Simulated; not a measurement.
# Hf, r2SCAN50: a self-consistent calculation at fixed positions

Program: an electronic-structure code (development build), plane waves with its own PAW datasets. The system is an isolated atom, molecule or cluster in a periodic box.

## Input

Lengths are in Å, energies in eV and positions fractional. Keys for the starting density, mixing and convergence are left out.

```yaml
crystal:
  lattice:
    - [8.908508, 0.0, 0.0]
    - [0.0, 9.002637, 0.0]
    - [0.0, 0.0, 8.395442]
  atoms:
    - { symbol: Hf, position: [0.5, 0.5, 0.5], spin: 2.0 }
kpoints:
  mp_grid: { grid: [1, 1, 1], shift: [0, 0, 0] }
magnetization:
  spin_polarized: true
scf:
  occupations: { method: fermi_dirac }
hamiltonian:
  pseudopotentials: { kind: paw }
  xc: r2scan50
basis:
  ecutwfc: 500
```

## Result

- Free energy: -15718.7889 eV per cell, -15718.7889 eV per atom (its zero depends on the PAW datasets)
- Energy extrapolated to zero smearing: -15718.7889 eV per cell
- Valence electrons: 26
- k-points at the start of the run: 1
- Spin: collinear
- Total spin moment of the cell: about 2.0 μB

Electrons near each atom are the smooth valence density's integral over a sphere (radii in Å: Hf 1.40). The spheres may overlap, only waves up to 11 Å⁻¹ are summed, and the values aren't ionic charges. The spin moments are the program's own, from other spheres that don't overlap.

| Atom | Electrons | Spin moment, μB |
|---|---|---|
| Hf 1 | 23.70 | 2.01 |

Long-wave Fourier components of the smooth valence density, as its integral over the cell times exp(-iG·r), in electrons:

| h k l | d, Å | Re | Im |
|---|---|---|---|
| 0 1 0 | 9.003 | -24.5 | 0.00 |
| 1 0 0 | 8.909 | -24.5 | 0.00 |
| 0 0 1 | 8.395 | -24.3 | 0.00 |
| 1 1 0 | 6.332 | 23.2 | 0.00 |
| 1 -1 0 | 6.332 | 23.2 | 0.00 |
| 0 1 1 | 6.140 | 23.0 | 0.00 |
| 0 1 -1 | 6.140 | 23.0 | 0.00 |
| 1 0 1 | 6.110 | 23.0 | 0.00 |
| 1 0 -1 | 6.110 | 23.0 | 0.00 |
| 1 1 1 | 5.056 | -21.9 | 0.00 |
| 1 1 -1 | 5.056 | -21.9 | 0.00 |
| 1 -1 1 | 5.056 | -21.9 | 0.00 |
| 1 -1 -1 | 5.056 | -21.9 | 0.00 |
| 0 2 0 | 4.501 | 21.2 | 0.00 |

This state isn't known to be the ground state.
